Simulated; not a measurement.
# Cl8InSn3, r2SCAN with spin-orbit coupling: a self-consistent calculation at fixed positions

Program: an electronic-structure code (development build), plane waves with its own PAW datasets. The cell is a crystal's, with a point defect. It was generated, and needn't be a real material.

## Input

Lengths are in Å, energies in eV and positions fractional. Keys for the starting density, mixing and convergence are left out.

```yaml
crystal:
  lattice:
    - [8.058418, -0.11506, -0.170627]
    - [-0.135938, 8.991555, 0.030989]
    - [-0.096994, 0.01491, 4.52548]
  atoms:
    - { symbol: Cl, position: [0.029294, 0.829453, 0.265614] }
    - { symbol: Cl, position: [0.981723, 0.167384, 0.738699] }
    - { symbol: Cl, position: [0.516726, 0.657561, 0.210787] }
    - { symbol: Cl, position: [0.464406, 0.326916, 0.77839] }
    - { symbol: Cl, position: [0.652618, 0.063651, 0.234327] }
    - { symbol: Cl, position: [0.333327, 0.919566, 0.74235] }
    - { symbol: Cl, position: [0.137778, 0.424592, 0.254717] }
    - { symbol: Cl, position: [0.868135, 0.575034, 0.785495] }
    - { symbol: In, position: [0.238545, 0.062844, 0.275473] }
    - { symbol: Sn, position: [0.785633, 0.908891, 0.707963] }
    - { symbol: Sn, position: [0.711497, 0.431612, 0.254437] }
    - { symbol: Sn, position: [0.249901, 0.569581, 0.754267] }
kpoints:
  mp_grid: { grid: [3, 2, 4], shift: [0.0, 0.5, 0.0] }
magnetization:
  noncollinear: true
  spin_orbit: true
scf:
  occupations: { method: fermi_dirac, width: 0.0199 }
hamiltonian:
  pseudopotentials: { kind: paw_fr }
  xc: r2scan
basis:
  ecutwfc: 500
```

## Result

- Free energy: -32365.1313 eV per cell, -2697.0943 eV per atom (its zero depends on the PAW datasets)
- Energy extrapolated to zero smearing: -32365.1235 eV per cell
- Valence electrons: 111
- k-points at the start of the run: 12
- Spin: spinor wavefunctions, with every site's spin moment under 0.01 μB

Electrons near each atom are the smooth valence density's integral over a sphere (radii in Å: Cl 1.28, In 1.40, Sn 1.40). The spheres may overlap, only waves up to 11 Å⁻¹ are summed, and the values aren't ionic charges.

| Atom | Electrons |
|---|---|
| Cl 1 | 6.20 |
| Cl 2 | 6.15 |
| Cl 3 | 6.20 |
| Cl 4 | 6.17 |
| Cl 5 | 6.18 |
| Cl 6 | 6.19 |
| Cl 7 | 6.20 |
| Cl 8 | 6.20 |
| In 9 | 11.13 |
| Sn 10 | 11.84 |
| Sn 11 | 11.86 |
| Sn 12 | 11.86 |

Long-wave Fourier components of the smooth valence density, as its integral over the cell times exp(-iG·r), in electrons:

| h k l | d, Å | Re | Im |
|---|---|---|---|
| 0 1 0 | 8.989 | -1.60 | 2.74 |
| 1 0 0 | 8.050 | 2.27 | -1.40 |
| 1 -1 0 | 6.086 | 4.84 | -2.36 |
| 1 1 0 | 5.912 | 3.88 | 2.46 |
| 0 0 1 | 4.522 | -1.70 | 0.47 |
| 0 2 0 | 4.494 | 26.5 | 2.53 |
| 0 1 1 | 4.049 | -14.5 | -0.23 |
| 0 1 -1 | 4.030 | 3.50 | -0.23 |
| 2 0 0 | 4.025 | -23.4 | -1.52 |
| 1 0 -1 | 4.016 | -5.13 | -4.38 |
| 1 -2 0 | 3.974 | 15.1 | -1.45 |
| 1 2 0 | 3.876 | -15.2 | -1.55 |
| 1 0 1 | 3.873 | -0.71 | 4.07 |
| 2 -1 0 | 3.714 | 5.62 | 7.12 |

A later search on this cell and these settings reached a lower state, so the state above isn't the ground state.
